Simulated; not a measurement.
# AgCrSe2, a composed functional: a self-consistent calculation at fixed positions

Program: an electronic-structure code (development build), plane waves with its own PAW datasets. The cell is strained, with displaced atoms. It was generated, and needn't be a real material.

## Input

Lengths are in Å, energies in eV and positions fractional. Keys for the starting density, mixing and convergence are left out.

```yaml
crystal:
  lattice:
    - [1.823667, 3.166795, -0.000264]
    - [-1.829476, 3.170149, -0.000366]
    - [-1.827344, 1.057133, 7.03279]
  atoms:
    - { symbol: Ag, position: [0.07444, 0.706532, 0.448806] }
    - { symbol: Cr, position: [0.963289, 0.048337, 0.00352], spin: 3.0 }
    - { symbol: Se, position: [0.255768, 0.45413, 0.801928] }
    - { symbol: Se, position: [0.847139, 0.568431, 0.178641] }
kpoints:
  mp_grid: { grid: [6, 6, 3], shift: [0, 0, 0] }
magnetization:
  spin_polarized: true
scf:
  occupations: { method: fermi_dirac }
hamiltonian:
  pseudopotentials: { kind: paw }
  xc: { preset: r2scan0, exx: 0.342 }
basis:
  ecutwfc: 500
```

## Result

- Free energy: -21939.4386 eV per cell, -5484.8597 eV per atom (its zero depends on the PAW datasets)
- Energy extrapolated to zero smearing: -21939.4386 eV per cell
- Valence electrons: 65
- k-points at the start of the run: 56
- Spin: collinear
- Total spin moment of the cell: about 3.0 μB

Electrons near each atom are the smooth valence density's integral over a sphere (radii in Å: Ag 1.40, Cr 1.40, Se 1.40). The spheres may overlap, only waves up to 11 Å⁻¹ are summed, and the values aren't ionic charges. The spin moments are the program's own, from other spheres that don't overlap.

| Atom | Electrons | Spin moment, μB |
|---|---|---|
| Ag 1 | 18.09 | 0.00 |
| Cr 2 | 13.54 | 2.72 |
| Se 3 | 15.23 | -0.13 |
| Se 4 | 15.53 | -0.04 |

Long-wave Fourier components of the smooth valence density, as its integral over the cell times exp(-iG·r), in electrons:

| h k l | d, Å | Re | Im |
|---|---|---|---|
| 0 0 1 | 7.033 | 7.35 | -5.08 |
| 0 0 2 | 3.517 | 4.36 | 5.86 |
| 1 1 0 | 3.133 | -0.47 | 17.3 |
| 0 1 1 | 3.132 | 15.8 | -13.8 |
| 1 0 0 | 3.127 | 27.0 | -5.68 |
| 1 1 1 | 3.034 | -9.13 | -6.53 |
| 0 1 0 | 3.034 | -15.1 | 11.0 |
| 1 0 -1 | 3.029 | -15.8 | 17.9 |
| 1 1 -1 | 2.716 | 12.2 | -15.2 |
| 0 1 2 | 2.715 | 17.5 | 5.10 |
| 1 0 1 | 2.712 | 16.5 | -1.70 |
| 1 1 2 | 2.534 | 1.01 | 9.72 |
| 0 1 -1 | 2.533 | -5.62 | -11.6 |
| 1 0 -2 | 2.531 | -2.38 | -0.35 |

This state isn't known to be the ground state.
